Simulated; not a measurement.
# N8C4Pb4, PBE: a self-consistent calculation at fixed positions

Program: an electronic-structure code (development build), plane waves with its own PAW datasets. The cell matches entry 2310547 of the Crystallography Open Database, at 1.002 times its volume per atom.

## Input

Lengths are in Å, energies in eV and positions fractional. Keys for the starting density, mixing and convergence are left out.

```yaml
crystal:
  lattice:
    - [5.555786, 0.0, 0.0]
    - [0.0, 11.737885, 0.0]
    - [0.0, 0.0, 3.86894]
  atoms:
    - { symbol: "N", position: [0.43, 0.144, 0.475] }
    - { symbol: "N", position: [0.57, 0.856, 0.975] }
    - { symbol: "N", position: [0.07, 0.644, 0.975] }
    - { symbol: "N", position: [0.93, 0.356, 0.475] }
    - { symbol: C, position: [0.62, 0.102, 0.46] }
    - { symbol: C, position: [0.38, 0.898, 0.96] }
    - { symbol: C, position: [0.88, 0.602, 0.96] }
    - { symbol: C, position: [0.12, 0.398, 0.46] }
    - { symbol: Pb, position: [0.1071, 0.1359, 0.0] }
    - { symbol: Pb, position: [0.8929, 0.8641, 0.5] }
    - { symbol: Pb, position: [0.3929, 0.6359, 0.5] }
    - { symbol: Pb, position: [0.6071, 0.3641, 0.0] }
    - { symbol: "N", position: [0.826, 0.059, 0.45] }
    - { symbol: "N", position: [0.174, 0.941, 0.95] }
    - { symbol: "N", position: [0.674, 0.559, 0.95] }
    - { symbol: "N", position: [0.326, 0.441, 0.45] }
kpoints:
  mp_grid: { grid: [3, 2, 5], shift: [0.0, 0.0, 0.5] }
magnetization:
  spin_polarized: false
scf:
  occupations: { method: fermi_dirac }
  lower_state_search: "off"
hamiltonian:
  pseudopotentials: { kind: paw }
  xc: pbe
basis:
  ecutwfc: 420
```

## Result

- Free energy: -51698.6209 eV per cell, -3231.1638 eV per atom (its zero depends on the PAW datasets)
- Energy extrapolated to zero smearing: -51698.6208 eV per cell
- Valence electrons: 112
- k-points at the start of the run: 12
- Spin: not polarised

Electrons near each atom are the smooth valence density's integral over a sphere (radii in Å: N 1.02, C 1.06, Pb 1.40). The spheres may overlap, only waves up to 11 Å⁻¹ are summed, and the values aren't ionic charges.

| Atom | Electrons |
|---|---|
| N 1 | 5.40 |
| N 2 | 5.40 |
| N 3 | 5.40 |
| N 4 | 5.40 |
| C 5 | 5.40 |
| C 6 | 5.40 |
| C 7 | 5.40 |
| C 8 | 5.40 |
| Pb 9 | 11.87 |
| Pb 10 | 11.87 |
| Pb 11 | 11.87 |
| Pb 12 | 11.87 |
| N 13 | 5.30 |
| N 14 | 5.30 |
| N 15 | 5.30 |
| N 16 | 5.30 |

Long-wave Fourier components of the smooth valence density, as its integral over the cell times exp(-iG·r), in electrons:

| h k l | d, Å | Re | Im |
|---|---|---|---|
| 0 2 0 | 5.869 | 6.66 | 0.00 |
| 1 1 0 | 5.022 | 12.5 | 0.00 |
| 1 -1 0 | 5.022 | 12.5 | 0.00 |
| 1 2 0 | 4.035 | -13.2 | 0.00 |
| 1 -2 0 | 4.035 | 13.2 | 0.00 |
| 0 1 1 | 3.675 | -5.18 | -3.03 |
| 0 1 -1 | 3.675 | 5.18 | -3.03 |
| 1 3 0 | 3.199 | -3.59 | 0.00 |
| 1 -3 0 | 3.199 | -3.59 | 0.00 |
| 1 1 1 | 3.065 | 4.27 | -24.5 |
| 1 1 -1 | 3.065 | -4.27 | -24.5 |
| 1 -1 1 | 3.065 | 4.27 | -24.5 |
| 1 -1 -1 | 3.065 | -4.27 | -24.5 |
| 0 4 0 | 2.934 | -45.7 | 0.00 |

This state isn't known to be the ground state.
